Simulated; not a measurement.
# Se2ErRb, r2SCAN +U: a self-consistent calculation at fixed positions

Program: an electronic-structure code (development build), plane waves with its own PAW datasets. The cell is a known structure type with other elements put in, then strained and with its atoms displaced. It was generated, and needn't be a real material.

## Input

Lengths are in Å, energies in eV and positions fractional. Keys for the starting density, mixing and convergence are left out.

```yaml
crystal:
  lattice:
    - [2.082776, 3.626619, -0.062003]
    - [-2.19541, 3.691649, -0.08679]
    - [0.083195, -2.597636, 7.794779]
  atoms:
    - { symbol: Se, position: [0.217833, 0.241991, 0.697327] }
    - { symbol: Se, position: [0.720014, 0.713699, 0.27433] }
    - { symbol: Er, position: [0.418227, 0.563972, 0.49169] }
    - { symbol: Rb, position: [0.982856, 0.009584, 0.998591] }
kpoints:
  mp_grid: { grid: [5, 5, 3], shift: [0.5, 0.0, 0.0] }
magnetization:
  spin_polarized: true
scf:
  occupations: { method: fermi_dirac }
hamiltonian:
  pseudopotentials: { kind: paw }
  xc: r2scan
  hubbard:
    projectors: all-electron-ortho-atomic
    sites: [{ species: Er, l: f, u_eff: 3.94 }]
basis:
  ecutwfc: 500
```

## Result

- Free energy: -26341.3623 eV per cell, -6585.3406 eV per atom (its zero depends on the PAW datasets)
- Energy extrapolated to zero smearing: -26341.3623 eV per cell
- Valence electrons: 63
- k-points at the start of the run: 38
- Spin: collinear
- Total spin moment of the cell: about 3.0 μB

Electrons near each atom are the smooth valence density's integral over a sphere (radii in Å: Se 1.40, Er 1.40, Rb 1.40). The spheres may overlap, only waves up to 11 Å⁻¹ are summed, and the values aren't ionic charges. The spin moments are the program's own, from other spheres that don't overlap.

| Atom | Electrons | Spin moment, μB |
|---|---|---|
| Se 1 | 15.14 | -0.02 |
| Se 2 | 15.15 | -0.01 |
| Er 3 | 19.65 | 3.01 |
| Rb 4 | 7.50 | 0.00 |

Eigenvalues of the Hubbard occupation matrices (spin up; spin down):

- Er 3 4f: 1.00 1.00 1.00 1.00 1.00 1.00 1.00; 0.00 0.01 0.01 1.00 1.00 1.00 1.00

Long-wave Fourier components of the smooth valence density, as its integral over the cell times exp(-iG·r), in electrons:

| h k l | d, Å | Re | Im |
|---|---|---|---|
| 0 0 1 | 7.740 | -19.6 | -1.63 |
| 0 0 2 | 3.870 | -0.28 | -2.15 |
| 0 1 0 | 3.676 | -11.7 | 5.67 |
| 1 1 -1 | 3.634 | -3.12 | 1.16 |
| 1 0 0 | 3.594 | -8.53 | -7.21 |
| 0 1 -1 | 3.592 | -3.73 | -8.50 |
| 1 0 -1 | 3.487 | -4.31 | 4.99 |
| 1 1 0 | 3.447 | -2.14 | -5.86 |
| 1 1 -2 | 3.151 | 38.1 | 3.22 |
| 0 1 1 | 3.102 | 39.7 | -0.19 |
| 1 0 1 | 3.071 | 37.2 | 14.3 |
| 0 1 -2 | 2.957 | 3.46 | 6.15 |
| 1 0 -2 | 2.882 | 0.95 | -5.08 |
| 1 1 1 | 2.817 | -6.64 | -0.61 |

This state isn't known to be the ground state. An open f shell has many self-consistent states, and a run often ends in a higher one.
